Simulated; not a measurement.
# Hg2Hf2Au2Se6, a composed functional: a self-consistent calculation at fixed positions

Program: an electronic-structure code (development build), plane waves with its own PAW datasets. The cell is a known structure type with other elements put in, at an estimated volume. It was generated, and needn't be a real material.

## Input

Lengths are in Å, energies in eV and positions fractional. Keys for the starting density, mixing and convergence are left out.

```yaml
crystal:
  lattice:
    - [4.033347, 0.0, 0.0]
    - [2.016674, -7.451723, 0.0]
    - [0.0, 0.0, -10.461055]
  atoms:
    - { symbol: Hg, position: [0.45454, 0.09092, 0.75] }
    - { symbol: Hg, position: [0.54546, 0.90908, 0.25] }
    - { symbol: Hf, position: [0.0, 0.0, 0.0] }
    - { symbol: Hf, position: [0.0, 0.0, 0.5] }
    - { symbol: Au, position: [0.74311, 0.51378, 0.75] }
    - { symbol: Au, position: [0.25689, 0.48622, 0.25] }
    - { symbol: Se, position: [0.37732, 0.24536, 0.95434] }
    - { symbol: Se, position: [0.62268, 0.75464, 0.45434] }
    - { symbol: Se, position: [0.62268, 0.75464, 0.04566] }
    - { symbol: Se, position: [0.37732, 0.24536, 0.54566] }
    - { symbol: Se, position: [0.06084, 0.87832, 0.75] }
    - { symbol: Se, position: [0.93916, 0.12168, 0.25] }
kpoints:
  mp_grid: { grid: [5, 3, 2], shift: [0.0, 0.5, 0.5] }
magnetization:
  spin_polarized: false
scf:
  occupations: { method: gaussian, width: 0.1238 }
  lower_state_search: "off"
hamiltonian:
  pseudopotentials: { kind: paw }
  xc: { exchange: { pbe: 0.84, rpbe: 0.16 }, correlation: pbesol }
basis:
  ecutwfc: 420
```

## Result

- Free energy: -118334.0814 eV per cell, -9861.1734 eV per atom (its zero depends on the PAW datasets)
- Energy extrapolated to zero smearing: -118334.0596 eV per cell
- Valence electrons: 226
- k-points at the start of the run: 8
- Spin: not polarised

Electrons near each atom are the smooth valence density's integral over a sphere (radii in Å: Hg 1.40, Hf 1.40, Au 1.40, Se 1.40). The spheres may overlap, only waves up to 11 Å⁻¹ are summed, and the values aren't ionic charges.

| Atom | Electrons |
|---|---|
| Hg 1 | 18.91 |
| Hg 2 | 18.91 |
| Hf 3 | 23.76 |
| Hf 4 | 23.76 |
| Au 5 | 17.59 |
| Au 6 | 17.59 |
| Se 7 | 15.10 |
| Se 8 | 15.10 |
| Se 9 | 15.10 |
| Se 10 | 15.10 |
| Se 11 | 15.13 |
| Se 12 | 15.13 |

Long-wave Fourier components of the smooth valence density, as its integral over the cell times exp(-iG·r), in electrons:

| h k l | d, Å | Re | Im |
|---|---|---|---|
| 0 1 0 | 7.452 | 66.8 | 0.00 |
| 0 1 1 | 6.069 | 12.4 | 0.00 |
| 0 1 -1 | 6.069 | -12.4 | 0.00 |
| 0 0 2 | 5.231 | -2.55 | 0.00 |
| 0 1 2 | 4.281 | 27.4 | 0.00 |
| 0 1 -2 | 4.281 | 27.4 | 0.00 |
| 1 1 0 | 3.893 | -2.75 | 0.00 |
| 1 0 0 | 3.893 | -2.75 | 0.00 |
| 0 2 0 | 3.726 | 30.4 | 0.00 |
| 1 0 1 | 3.649 | -0.49 | 0.00 |
| 1 0 -1 | 3.649 | 0.49 | 0.00 |
| 1 1 1 | 3.649 | 0.49 | 0.00 |
| 1 1 -1 | 3.649 | -0.49 | 0.00 |
| 0 2 1 | 3.510 | 7.03 | 0.00 |

This state isn't known to be the ground state.
